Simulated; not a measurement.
# Ni2I4, r2SCAN: a self-consistent calculation at fixed positions

Program: an electronic-structure code (development build), plane waves with its own PAW datasets. The cell is a slab in vacuum. It was generated, and needn't be a real material.

## Input

Lengths are in Å, energies in eV and positions fractional. Keys for the starting density, mixing and convergence are left out.

```yaml
crystal:
  lattice:
    - [3.975638, 0.0, 0.0]
    - [1.988636, -6.776293, 0.0]
    - [0.0, 0.0, 22.77956862]
  atoms:
    - { symbol: Ni, position: [0.375302, 0.074454, 0.4839503], spin: 2.0 }
    - { symbol: Ni, position: [0.864587, 0.145327, 0.62685861], spin: 2.0 }
    - { symbol: I, position: [0.99843, 0.798935, 0.44885205] }
    - { symbol: I, position: [0.465251, 0.90218, 0.59625012] }
    - { symbol: I, position: [0.292693, 0.266545, 0.3731414] }
    - { symbol: I, position: [0.810246, 0.337212, 0.52037695] }
kpoints:
  mp_grid: { grid: [5, 3, 1], shift: [0.0, 0.5, 0.0] }
magnetization:
  spin_polarized: true
scf:
  occupations: { method: cold, width: 0.1786 }
hamiltonian:
  pseudopotentials: { kind: paw }
  xc: r2scan
efield:
  axis: 3
  dipole_correction: true
basis:
  ecutwfc: 500
```

## Result

- Free energy: -41801.7476 eV per cell, -6966.9579 eV per atom (its zero depends on the PAW datasets)
- Energy extrapolated to zero smearing: -41801.7594 eV per cell
- Valence electrons: 104
- k-points at the start of the run: 8
- Spin: collinear
- Total spin moment of the cell: about 3.2 μB

Electrons near each atom are the smooth valence density's integral over a sphere (radii in Å: Ni 1.38, I 1.40). The spheres may overlap, only waves up to 11 Å⁻¹ are summed, and the values aren't ionic charges. The spin moments are the program's own, from other spheres that don't overlap.

| Atom | Electrons | Spin moment, μB |
|---|---|---|
| Ni 1 | 17.05 | 1.41 |
| Ni 2 | 17.02 | 1.18 |
| I 3 | 15.04 | 0.10 |
| I 4 | 15.10 | 0.11 |
| I 5 | 14.96 | 0.03 |
| I 6 | 15.08 | 0.13 |

Long-wave Fourier components of the smooth valence density, as its integral over the cell times exp(-iG·r), in electrons:

| h k l | d, Å | Re | Im |
|---|---|---|---|
| 0 0 1 | 22.780 | -88.6 | 5.26 |
| 0 0 2 | 11.390 | 51.0 | -7.28 |
| 0 0 3 | 7.593 | -11.9 | 4.14 |
| 0 1 0 | 6.776 | 32.8 | -25.6 |
| 0 1 1 | 6.495 | -28.3 | 30.5 |
| 0 1 -1 | 6.495 | -26.8 | 7.70 |
| 0 1 2 | 5.824 | 13.9 | -19.8 |
| 0 1 -2 | 5.824 | 15.2 | 10.5 |
| 0 0 4 | 5.695 | -9.99 | 3.65 |
| 0 1 3 | 5.056 | 4.26 | 1.22 |
| 0 1 -3 | 5.056 | -5.15 | -15.3 |
| 0 0 5 | 4.556 | 8.67 | -13.1 |
| 0 1 4 | 4.360 | -18.0 | 13.0 |
| 0 1 -4 | 4.360 | 1.56 | 1.02 |

This state isn't known to be the ground state.
